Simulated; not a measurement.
# GaTeLi2, PBE: a self-consistent calculation at fixed positions

Program: an electronic-structure code (development build), plane waves with its own PAW datasets. The cell is a known structure type with other elements put in, then strained and with its atoms displaced. It was generated, and needn't be a real material.

## Input

Lengths are in Å, energies in eV and positions fractional. Keys for the starting density, mixing and convergence are left out.

```yaml
crystal:
  lattice:
    - [0.024368, 3.387085, 3.404438]
    - [3.392954, 0.03028, 3.398525]
    - [3.370573, 3.358791, 0.052661]
  atoms:
    - { symbol: Ga, position: [0.038421, 0.935463, 0.139399] }
    - { symbol: Te, position: [0.715885, 0.769499, 0.713045] }
    - { symbol: Li, position: [0.284927, 0.160746, 0.229836] }
    - { symbol: Li, position: [0.528627, 0.541572, 0.436345] }
kpoints:
  mp_grid: { grid: [5, 5, 5], shift: [0.0, 0.5, 0.0] }
magnetization:
  spin_polarized: false
scf:
  occupations: { method: fermi_dirac }
  lower_state_search: "off"
hamiltonian:
  pseudopotentials: { kind: paw }
  xc: pbe
basis:
  ecutwfc: 420
```

## Result

- Free energy: -11171.7099 eV per cell, -2792.9275 eV per atom (its zero depends on the PAW datasets)
- Energy extrapolated to zero smearing: -11171.6786 eV per cell
- Valence electrons: 35
- k-points at the start of the run: 63
- Spin: not polarised

Electrons near each atom are the smooth valence density's integral over a sphere (radii in Å: Ga 1.40, Te 1.40, Li 1.40). The spheres may overlap, only waves up to 11 Å⁻¹ are summed, and the values aren't ionic charges.

| Atom | Electrons |
|---|---|
| Ga 1 | 12.34 |
| Te 2 | 14.28 |
| Li 3 | 2.77 |
| Li 4 | 2.75 |

Long-wave Fourier components of the smooth valence density, as its integral over the cell times exp(-iG·r), in electrons:

| h k l | d, Å | Re | Im |
|---|---|---|---|
| 1 1 1 | 3.930 | 8.38 | -15.7 |
| 1 0 0 | 3.892 | 5.08 | 6.94 |
| 0 1 0 | 3.883 | 9.98 | 14.1 |
| 0 0 1 | 3.849 | 2.36 | 0.18 |
| 1 1 0 | 3.374 | -0.81 | -0.91 |
| 0 1 1 | 3.369 | -1.19 | -6.50 |
| 1 0 1 | 3.357 | -5.07 | -12.5 |
| 2 1 1 | 2.401 | 14.1 | -2.53 |
| 1 2 1 | 2.401 | 17.1 | -0.03 |
| 1 1 2 | 2.379 | 8.90 | -2.38 |
| 1 -1 0 | 2.378 | 16.0 | -3.29 |
| 1 0 -1 | 2.368 | 16.6 | 3.05 |
| 0 1 -1 | 2.360 | 11.8 | 4.59 |
| 2 2 1 | 2.051 | 3.24 | 1.67 |

This state isn't known to be the ground state.
